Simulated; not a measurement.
# Ag3Sb3S6, PBE: a self-consistent calculation at fixed positions

Program: an electronic-structure code (development build), plane waves with its own PAW datasets. The cell is a known structure type with other elements put in, then strained and with its atoms displaced. It was generated, and needn't be a real material.

## Input

Lengths are in Å, energies in eV and positions fractional. Keys for the starting density, mixing and convergence are left out.

```yaml
crystal:
  lattice:
    - [2.064958, 3.581798, -0.051917]
    - [-2.003537, 3.546337, 0.004424]
    - [-0.263847, -0.12841, 19.009276]
  atoms:
    - { symbol: Ag, position: [0.961965, 0.029648, 0.995689] }
    - { symbol: Ag, position: [0.368076, 0.335704, 0.674193] }
    - { symbol: Ag, position: [0.640988, 0.681067, 0.315664] }
    - { symbol: Sb, position: [0.992461, 0.968162, 0.502713] }
    - { symbol: Sb, position: [0.367865, 0.306472, 0.166093] }
    - { symbol: Sb, position: [0.726056, 0.613723, 0.83469] }
    - { symbol: S, position: [0.980251, 0.016001, 0.256309] }
    - { symbol: S, position: [0.031214, 0.020968, 0.752672] }
    - { symbol: S, position: [0.33801, 0.315473, 0.932345] }
    - { symbol: S, position: [0.683007, 0.700491, 0.082178] }
    - { symbol: S, position: [0.340295, 0.372541, 0.401327] }
    - { symbol: S, position: [0.657061, 0.698582, 0.587071] }
kpoints:
  mp_grid: { grid: [5, 5, 1], shift: [0.5, 0.5, 0.5] }
magnetization:
  spin_polarized: false
scf:
  occupations: { method: cold, width: 0.0663 }
  lower_state_search: "off"
hamiltonian:
  pseudopotentials: { kind: paw }
  xc: pbe
basis:
  ecutwfc: 420
```

## Result

- Free energy: -47638.2114 eV per cell, -3969.8509 eV per atom (its zero depends on the PAW datasets)
- Energy extrapolated to zero smearing: -47638.2114 eV per cell
- Valence electrons: 138
- k-points at the start of the run: 13
- Spin: not polarised

Electrons near each atom are the smooth valence density's integral over a sphere (radii in Å: Ag 1.40, Sb 1.40, S 1.32). The spheres may overlap, only waves up to 11 Å⁻¹ are summed, and the values aren't ionic charges.

| Atom | Electrons |
|---|---|
| Ag 1 | 17.95 |
| Ag 2 | 17.86 |
| Ag 3 | 17.96 |
| Sb 4 | 12.74 |
| Sb 5 | 12.79 |
| Sb 6 | 12.77 |
| S 7 | 5.25 |
| S 8 | 5.22 |
| S 9 | 5.21 |
| S 10 | 5.19 |
| S 11 | 5.10 |
| S 12 | 5.19 |

Long-wave Fourier components of the smooth valence density, as the integral over the cell of the density times exp(-iG·r), in electrons:

| h k l | d, Å | Re | Im |
|---|---|---|---|
| 0 0 1 | 19.003 | 3.31 | -0.65 |
| 0 0 2 | 9.501 | -4.61 | -0.51 |
| 0 0 3 | 6.334 | 15.4 | 5.37 |
| 0 0 4 | 4.751 | 8.80 | -1.06 |
| 0 0 5 | 3.800 | -7.34 | 1.50 |
| 1 1 0 | 3.563 | 2.91 | 4.52 |
| 1 0 0 | 3.558 | -3.18 | 6.74 |
| 1 0 -1 | 3.517 | 2.73 | -0.23 |
| 1 1 -1 | 3.511 | 8.76 | -3.94 |
| 0 1 0 | 3.507 | 0.37 | -2.60 |
| 1 1 1 | 3.494 | -4.40 | -0.85 |
| 1 0 1 | 3.478 | 12.6 | 9.02 |
| 0 1 1 | 3.459 | 13.4 | -9.18 |
| 0 1 -1 | 3.438 | -3.82 | -3.00 |

This state isn't known to be the ground state.
